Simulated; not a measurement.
# Cd4Cr8O16, PBE: a self-consistent calculation at fixed positions

Program: an electronic-structure code (development build), plane waves with its own PAW datasets. The cell is a slab in vacuum. It was generated, and needn't be a real material.

## Input

Lengths are in Å, energies in eV and positions fractional. Keys for the starting density, mixing and convergence are left out.

```yaml
crystal:
  lattice:
    - [6.177762, 0.0, 0.0]
    - [3.320325, -5.138426, 0.0]
    - [0.0, 0.0, 25.9130365]
  atoms:
    - { symbol: Cd, position: [0.156328, 0.168882, 0.40036499] }
    - { symbol: Cd, position: [0.484537, 0.48825, 0.59891137] }
    - { symbol: Cd, position: [0.473954, 0.478224, 0.44787905] }
    - { symbol: Cd, position: [0.813533, 0.804448, 0.63664829] }
    - { symbol: Cr, position: [0.639811, 0.670756, 0.33418124] }
    - { symbol: Cr, position: [0.953919, 0.004837, 0.52445119] }
    - { symbol: Cr, position: [0.66377, 0.161752, 0.32802022] }
    - { symbol: Cr, position: [0.988629, 0.4735, 0.52443107] }
    - { symbol: Cr, position: [0.817704, 0.822583, 0.42271116] }
    - { symbol: Cr, position: [0.14126, 0.144688, 0.61587984] }
    - { symbol: Cr, position: [0.141953, 0.671645, 0.32879174] }
    - { symbol: Cr, position: [0.482907, 0.988921, 0.52284988] }
    - { symbol: O, position: [0.631962, 0.687842, 0.47426457] }
    - { symbol: O, position: [0.972584, 0.016598, 0.66741868] }
    - { symbol: O, position: [0.986944, 0.517246, 0.37421189] }
    - { symbol: O, position: [0.319063, 0.827852, 0.56145267] }
    - { symbol: O, position: [0.500837, 0.487816, 0.37049793] }
    - { symbol: O, position: [0.801565, 0.808506, 0.56333567] }
    - { symbol: O, position: [0.513689, 0.98739, 0.37250026] }
    - { symbol: O, position: [0.84471, 0.297701, 0.56737155] }
    - { symbol: O, position: [0.649117, 0.127411, 0.47516306] }
    - { symbol: O, position: [0.975531, 0.459761, 0.66716614] }
    - { symbol: O, position: [0.973658, 0.984198, 0.37326207] }
    - { symbol: O, position: [0.275625, 0.319918, 0.56726539] }
    - { symbol: O, position: [0.110307, 0.66418, 0.47773986] }
    - { symbol: O, position: [0.4542, 0.996153, 0.66724246] }
    - { symbol: O, position: [0.149766, 0.156756, 0.47747968] }
    - { symbol: O, position: [0.45548, 0.503906, 0.67197978] }
kpoints:
  mp_grid: { grid: [4, 4, 1], shift: [0.0, 0.5, 0.0] }
magnetization:
  spin_polarized: false
scf:
  occupations: { method: gaussian, width: 0.0578 }
  lower_state_search: "off"
hamiltonian:
  pseudopotentials: { kind: paw }
  xc: pbe
efield:
  axis: 3
  dipole_correction: true
basis:
  ecutwfc: 420
```

## Result

- Free energy: -69093.2873 eV per cell, -2467.6174 eV per atom (its zero depends on the PAW datasets)
- Energy extrapolated to zero smearing: -69093.2451 eV per cell
- Valence electrons: 288
- k-points at the start of the run: 8
- Spin: not polarised

Electrons near each atom are the smooth valence density's integral over a sphere (radii in Å: Cd 1.40, Cr 1.40, O 0.95). The spheres may overlap, only waves up to 11 Å⁻¹ are summed, and the values aren't ionic charges.

| Atom | Electrons |
|---|---|
| Cd 1 | 19.39 |
| Cd 2 | 19.31 |
| Cd 3 | 19.29 |
| Cd 4 | 19.37 |
| Cr 5 | 13.41 |
| Cr 6 | 13.63 |
| Cr 7 | 13.31 |
| Cr 8 | 13.94 |
| Cr 9 | 13.59 |
| Cr 10 | 13.45 |
| Cr 11 | 13.25 |
| Cr 12 | 13.88 |
| O 13 | 5.63 |
| O 14 | 5.35 |
| O 15 | 5.73 |
| O 16 | 5.67 |
| O 17 | 5.69 |
| O 18 | 5.76 |
| O 19 | 5.72 |
| O 20 | 5.75 |
| O 21 | 5.73 |
| O 22 | 5.43 |
| O 23 | 5.67 |
| O 24 | 5.69 |
| O 25 | 5.67 |
| O 26 | 5.39 |
| O 27 | 5.67 |
| O 28 | 5.34 |

Long-wave Fourier components of the smooth valence density, as the integral over the cell of the density times exp(-iG·r), in electrons:

| h k l | d, Å | Re | Im |
|---|---|---|---|
| 0 0 1 | 25.913 | -222 | -9.23 |
| 0 0 2 | 12.957 | 77.0 | 6.14 |
| 0 0 3 | 8.638 | 38.0 | 6.49 |
| 0 0 4 | 6.478 | -58.8 | -14.8 |
| 1 1 0 | 5.399 | -7.64 | 9.23 |
| 1 1 1 | 5.286 | 15.5 | -9.01 |
| 1 1 -1 | 5.286 | -0.57 | 1.40 |
| 1 0 0 | 5.189 | 2.02 | 12.2 |
| 0 0 5 | 5.183 | 11.0 | 10.5 |
| 0 1 0 | 5.138 | 2.12 | 8.80 |
| 1 0 1 | 5.088 | -0.20 | -0.07 |
| 1 0 -1 | 5.088 | -4.70 | -11.8 |
| 0 1 1 | 5.040 | 0.15 | 0.35 |
| 0 1 -1 | 5.040 | -5.35 | -6.02 |

This state isn't known to be the ground state. Spin polarisation was switched off, and a magnetic state may lie much lower.
